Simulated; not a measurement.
# AlC3N3, r2SCAN: a self-consistent calculation at fixed positions

Program: an electronic-structure code (development build), plane waves with its own PAW datasets. The system is an isolated atom, molecule or cluster in a periodic box.

## Input

Lengths are in Å, energies in eV and positions fractional. Keys for the starting density, mixing and convergence are left out.

```yaml
crystal:
  lattice:
    - [12.453072, 0.0, 0.0]
    - [0.0, 12.852283, 0.0]
    - [0.0, 0.0, 11.647146]
  atoms:
    - { symbol: Al, position: [0.509015, 0.490886436, 0.513306429] }
    - { symbol: C, position: [0.397986269, 0.488933074, 0.407227436] }
    - { symbol: "N", position: [0.32989763, 0.469925265, 0.352724948] }
    - { symbol: C, position: [0.527267978, 0.609211568, 0.594194729] }
    - { symbol: "N", position: [0.535683795, 0.680349481, 0.647275052] }
    - { symbol: C, position: [0.608455455, 0.384141665, 0.526852998] }
    - { symbol: "N", position: [0.67010237, 0.319650519, 0.542509711] }
kpoints:
  mp_grid: { grid: [1, 1, 1], shift: [0.0, 0.0, 0.0] }
magnetization:
  spin_polarized: false
scf:
  occupations: { method: fermi_dirac, width: 0.0228 }
  lower_state_search: "off"
hamiltonian:
  pseudopotentials: { kind: paw }
  xc: r2scan
basis:
  ecutwfc: 500
```

## Result

- Free energy: -2445.1698 eV per cell, -349.3100 eV per atom (its zero depends on the PAW datasets)
- Energy extrapolated to zero smearing: -2445.1698 eV per cell
- Valence electrons: 30
- k-points at the start of the run: 1
- Spin: not polarised

Electrons near each atom are the smooth valence density's integral over a sphere (radii in Å: Al 1.40, C 1.06, N 1.02). The spheres may overlap, only waves up to 11 Å⁻¹ are summed, and the values aren't ionic charges.

| Atom | Electrons |
|---|---|
| Al 1 | 2.98 |
| C 2 | 5.04 |
| N 3 | 5.40 |
| C 4 | 4.99 |
| N 5 | 5.33 |
| C 6 | 4.81 |
| N 7 | 5.23 |

Long-wave Fourier components of the smooth valence density, as its integral over the cell times exp(-iG·r), in electrons:

| h k l | d, Å | Re | Im |
|---|---|---|---|
| 0 1 0 | 12.852 | -21.2 | -1.46 |
| 1 0 0 | 12.453 | -21.8 | 2.04 |
| 0 0 1 | 11.647 | -23.2 | 2.17 |
| 1 1 0 | 8.944 | 18.5 | -0.04 |
| 1 -1 0 | 8.944 | 12.2 | 3.74 |
| 0 1 1 | 8.630 | 12.1 | 4.50 |
| 0 1 -1 | 8.630 | 20.6 | 1.49 |
| 1 0 1 | 8.506 | 9.36 | -6.95 |
| 1 0 -1 | 8.506 | 24.4 | 0.30 |
| 1 1 1 | 7.093 | -5.50 | 1.38 |
| 1 1 -1 | 7.093 | -25.9 | -1.54 |
| 1 -1 1 | 7.093 | -6.66 | -0.72 |
| 1 -1 -1 | 7.093 | -9.99 | 0.36 |
| 0 2 0 | 6.426 | 4.58 | 2.46 |

This state isn't known to be the ground state.
